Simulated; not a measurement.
# Au2Cl6Cs2, r2SCAN: a self-consistent calculation at fixed positions

Program: an electronic-structure code (development build), plane waves with its own PAW datasets. The cell is a known structure type with other elements put in, then strained and with its atoms displaced. It was generated, and needn't be a real material.

## Input

Lengths are in Å, energies in eV and positions fractional. Keys for the starting density, mixing and convergence are left out.

```yaml
crystal:
  lattice:
    - [0.077208, 7.634186, -0.032003]
    - [7.517001, 0.077208, 0.036951]
    - [3.770136, 3.879054, -5.538104]
  atoms:
    - { symbol: Au, position: [0.996742, 0.002945, 0.024536] }
    - { symbol: Au, position: [0.508821, 0.505922, 0.97632] }
    - { symbol: Cl, position: [0.225033, 0.20552, 0.007267] }
    - { symbol: Cl, position: [0.239171, 0.797034, 0.988418] }
    - { symbol: Cl, position: [0.750022, 0.792478, 0.987216] }
    - { symbol: Cl, position: [0.726015, 0.187581, 0.04145] }
    - { symbol: Cl, position: [0.71977, 0.67527, 0.574626] }
    - { symbol: Cl, position: [0.257528, 0.28152, 0.442335] }
    - { symbol: Cs, position: [0.753346, 0.210942, 0.482368] }
    - { symbol: Cs, position: [0.232392, 0.701101, 0.55105] }
kpoints:
  mp_grid: { grid: [3, 3, 3], shift: [0.5, 0.5, 0.0] }
magnetization:
  spin_polarized: false
scf:
  occupations: { method: fermi_dirac, width: 0.0819 }
  lower_state_search: "off"
hamiltonian:
  pseudopotentials: { kind: paw }
  xc: r2scan
basis:
  ecutwfc: 500
```

## Result

- Free energy: -44211.6760 eV per cell, -4421.1676 eV per atom (its zero depends on the PAW datasets)
- Energy extrapolated to zero smearing: -44211.6746 eV per cell
- Valence electrons: 98
- k-points at the start of the run: 14
- Spin: not polarised

Electrons near each atom are the smooth valence density's integral over a sphere (radii in Å: Au 1.40, Cl 1.28, Cs 1.40). The spheres may overlap, only waves up to 11 Å⁻¹ are summed, and the values aren't ionic charges.

| Atom | Electrons |
|---|---|
| Au 1 | 17.79 |
| Au 2 | 17.73 |
| Cl 3 | 6.27 |
| Cl 4 | 6.19 |
| Cl 5 | 6.13 |
| Cl 6 | 6.18 |
| Cl 7 | 6.30 |
| Cl 8 | 6.16 |
| Cs 9 | 6.67 |
| Cs 10 | 6.67 |

Long-wave Fourier components of the smooth valence density, as the integral over the cell of the density times exp(-iG·r), in electrons:

| h k l | d, Å | Re | Im |
|---|---|---|---|
| 1 0 1 | 6.311 | -0.01 | -3.82 |
| 1 0 0 | 6.261 | -0.15 | 1.23 |
| 0 1 0 | 6.249 | 2.94 | -0.14 |
| 0 1 1 | 6.191 | 1.02 | -5.14 |
| 0 0 1 | 5.540 | 32.1 | 0.89 |
| 1 1 1 | 5.411 | 31.6 | -2.78 |
| 1 -1 0 | 5.301 | 31.5 | 2.55 |
| 1 1 0 | 3.873 | 27.7 | 0.41 |
| 1 1 2 | 3.869 | 26.8 | -2.65 |
| 1 -1 1 | 3.855 | 29.0 | -0.71 |
| 2 0 1 | 3.816 | 27.1 | -3.09 |
| 1 -1 -1 | 3.806 | 26.5 | -1.55 |
| 0 2 1 | 3.758 | 27.4 | 3.75 |
| 1 0 2 | 3.336 | 4.41 | -6.65 |

This state isn't known to be the ground state.
